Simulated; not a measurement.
# Ag4Ga4O8, a composed functional: a self-consistent calculation at fixed positions

Program: an electronic-structure code (development build), plane waves with its own PAW datasets. The cell matches entry 1562113 of the Crystallography Open Database, at 1.047 times its volume per atom.

## Input

Lengths are in Å, energies in eV and positions fractional. Keys for the starting density, mixing and convergence are left out.

```yaml
crystal:
  lattice:
    - [5.64784515, 0.0, 0.0]
    - [0.0, 7.25813219, 0.0]
    - [0.0, 0.0, 5.55340552]
  atoms:
    - { symbol: Ag, position: [0.4498, 0.1246, 0.4947] }
    - { symbol: Ag, position: [0.5502, 0.8754, 0.9947] }
    - { symbol: Ag, position: [0.0502, 0.6246, 0.9947] }
    - { symbol: Ag, position: [0.9498, 0.3754, 0.4947] }
    - { symbol: Ga, position: [0.0615, 0.1242, 0.996] }
    - { symbol: Ga, position: [0.9385, 0.8758, 0.496] }
    - { symbol: Ga, position: [0.4385, 0.6242, 0.496] }
    - { symbol: Ga, position: [0.5615, 0.3758, 0.996] }
    - { symbol: O, position: [0.3782, 0.1733, 0.9261] }
    - { symbol: O, position: [0.6218, 0.8267, 0.4261] }
    - { symbol: O, position: [0.1218, 0.6733, 0.4261] }
    - { symbol: O, position: [0.8782, 0.3267, 0.9261] }
    - { symbol: O, position: [0.0423, 0.0833, 0.3317] }
    - { symbol: O, position: [0.9577, 0.9167, 0.8317] }
    - { symbol: O, position: [0.4577, 0.5833, 0.8317] }
    - { symbol: O, position: [0.5423, 0.4167, 0.3317] }
kpoints:
  mp_grid: { grid: [3, 3, 3], shift: [0.0, 0.0, 0.0] }
magnetization:
  spin_polarized: false
scf:
  occupations: { method: fermi_dirac }
  lower_state_search: "off"
hamiltonian:
  pseudopotentials: { kind: paw }
  xc: { exchange: rpbe, correlation: lda }
basis:
  ecutwfc: 420
```

## Result

- Free energy: -50516.3646 eV per cell, -3157.2728 eV per atom (its zero depends on the PAW datasets)
- Energy extrapolated to zero smearing: -50516.3575 eV per cell
- Valence electrons: 176
- k-points at the start of the run: 8
- Spin: not polarised

Electrons near each atom are the smooth valence density's integral over a sphere (radii in Å: Ag 1.40, Ga 1.40, O 0.95). The spheres may overlap, only waves up to 11 Å⁻¹ are summed, and the values aren't ionic charges.

| Atom | Electrons |
|---|---|
| Ag 1 | 17.92 |
| Ag 2 | 17.92 |
| Ag 3 | 17.92 |
| Ag 4 | 17.92 |
| Ga 5 | 13.14 |
| Ga 6 | 13.14 |
| Ga 7 | 13.14 |
| Ga 8 | 13.14 |
| O 9 | 5.75 |
| O 10 | 5.75 |
| O 11 | 5.75 |
| O 12 | 5.75 |
| O 13 | 5.74 |
| O 14 | 5.74 |
| O 15 | 5.74 |
| O 16 | 5.74 |

Long-wave Fourier components of the smooth valence density, as its integral over the cell times exp(-iG·r), in electrons:

| h k l | d, Å | Re | Im |
|---|---|---|---|
| 1 1 0 | 4.457 | -3.39 | 0.00 |
| 1 -1 0 | 4.457 | -3.39 | 0.00 |
| 0 1 1 | 4.410 | -1.55 | 2.41 |
| 0 1 -1 | 4.410 | 1.55 | 2.41 |
| 0 2 0 | 3.629 | -0.71 | 0.00 |
| 1 1 1 | 3.476 | -1.28 | -1.52 |
| 1 1 -1 | 3.476 | 1.28 | -1.52 |
| 1 -1 1 | 3.476 | -1.28 | -1.52 |
| 1 -1 -1 | 3.476 | 1.28 | -1.52 |
| 1 2 0 | 3.053 | -44.3 | 0.00 |
| 1 -2 0 | 3.053 | 44.3 | 0.00 |
| 2 0 0 | 2.824 | 80.0 | 0.00 |
| 0 0 2 | 2.777 | 83.7 | 33.6 |
| 1 2 1 | 2.675 | -14.4 | -59.9 |

This state isn't known to be the ground state.
